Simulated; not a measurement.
# Fe6Ge6Nb, PBE: a self-consistent calculation at fixed positions

Program: an electronic-structure code (development build), plane waves with its own PAW datasets. The cell is disordered. It was generated, and needn't be a real material.

## Input

Lengths are in Å, energies in eV and positions fractional. Keys for the starting density, mixing and convergence are left out.

```yaml
crystal:
  lattice:
    - [5.520612, -0.27431, -0.393485]
    - [0.629073, 5.408575, -0.147216]
    - [-1.939155, -0.223547, 6.005319]
  atoms:
    - { symbol: Fe, position: [0.659098, 0.86859, 0.130525] }
    - { symbol: Fe, position: [0.964729, 0.477137, 0.941703] }
    - { symbol: Fe, position: [0.496265, 0.281866, 0.177608] }
    - { symbol: Fe, position: [0.261989, 0.706955, 0.85122] }
    - { symbol: Fe, position: [0.347557, 0.405607, 0.564427] }
    - { symbol: Fe, position: [0.191518, 0.15285, 0.783285] }
    - { symbol: Ge, position: [0.051498, 0.724393, 0.393927] }
    - { symbol: Ge, position: [0.400847, 0.680626, 0.284501] }
    - { symbol: Ge, position: [0.794559, 0.669791, 0.592229] }
    - { symbol: Ge, position: [0.641896, 0.196551, 0.872953] }
    - { symbol: Nb, position: [0.087082, 0.040714, 0.133364] }
    - { symbol: Ge, position: [0.441307, 0.884318, 0.623243] }
    - { symbol: Ge, position: [0.724737, 0.095459, 0.524784] }
kpoints:
  mp_grid: { grid: [4, 4, 3], shift: [0.0, 0.5, 0.5] }
magnetization:
  spin_polarized: false
scf:
  occupations: { method: fermi_dirac }
  lower_state_search: "off"
hamiltonian:
  pseudopotentials: { kind: paw }
  xc: pbe
basis:
  ecutwfc: 420
```

## Result

- Free energy: -57193.1931 eV per cell, -4399.4764 eV per atom (its zero depends on the PAW datasets)
- Energy extrapolated to zero smearing: -57192.8559 eV per cell
- Valence electrons: 193
- k-points at the start of the run: 24
- Spin: not polarised

Electrons near each atom are the smooth valence density's integral over a sphere (radii in Å: Fe 1.40, Ge 1.40, Nb 1.40). The spheres may overlap, only waves up to 11 Å⁻¹ are summed, and the values aren't ionic charges.

| Atom | Electrons |
|---|---|
| Fe 1 | 16.11 |
| Fe 2 | 15.84 |
| Fe 3 | 16.03 |
| Fe 4 | 16.04 |
| Fe 5 | 15.94 |
| Fe 6 | 16.08 |
| Ge 7 | 13.79 |
| Ge 8 | 13.93 |
| Ge 9 | 13.62 |
| Ge 10 | 13.82 |
| Nb 11 | 11.55 |
| Ge 12 | 14.09 |
| Ge 13 | 13.49 |

Long-wave Fourier components of the smooth valence density, as its integral over the cell times exp(-iG·r), in electrons:

| h k l | d, Å | Re | Im |
|---|---|---|---|
| 0 0 1 | 5.845 | 0.03 | 11.7 |
| 0 1 0 | 5.418 | 5.53 | 9.35 |
| 1 0 0 | 5.141 | -19.1 | -11.8 |
| 1 0 -1 | 4.843 | -1.08 | -8.77 |
| 0 1 -1 | 4.135 | -9.93 | -13.4 |
| 0 1 1 | 3.830 | 14.6 | -17.5 |
| 1 1 -1 | 3.797 | -15.6 | -2.49 |
| 1 1 0 | 3.796 | -4.81 | 21.3 |
| 1 -1 0 | 3.667 | -13.4 | 3.74 |
| 1 -1 -1 | 3.450 | -14.4 | 10.7 |
| 1 0 1 | 3.304 | 18.1 | 8.24 |
| 1 0 -2 | 3.072 | -2.47 | -3.85 |
| 0 0 2 | 2.922 | 0.48 | -10.3 |
| 1 -1 1 | 2.848 | -10.5 | -14.7 |

This state isn't known to be the ground state.
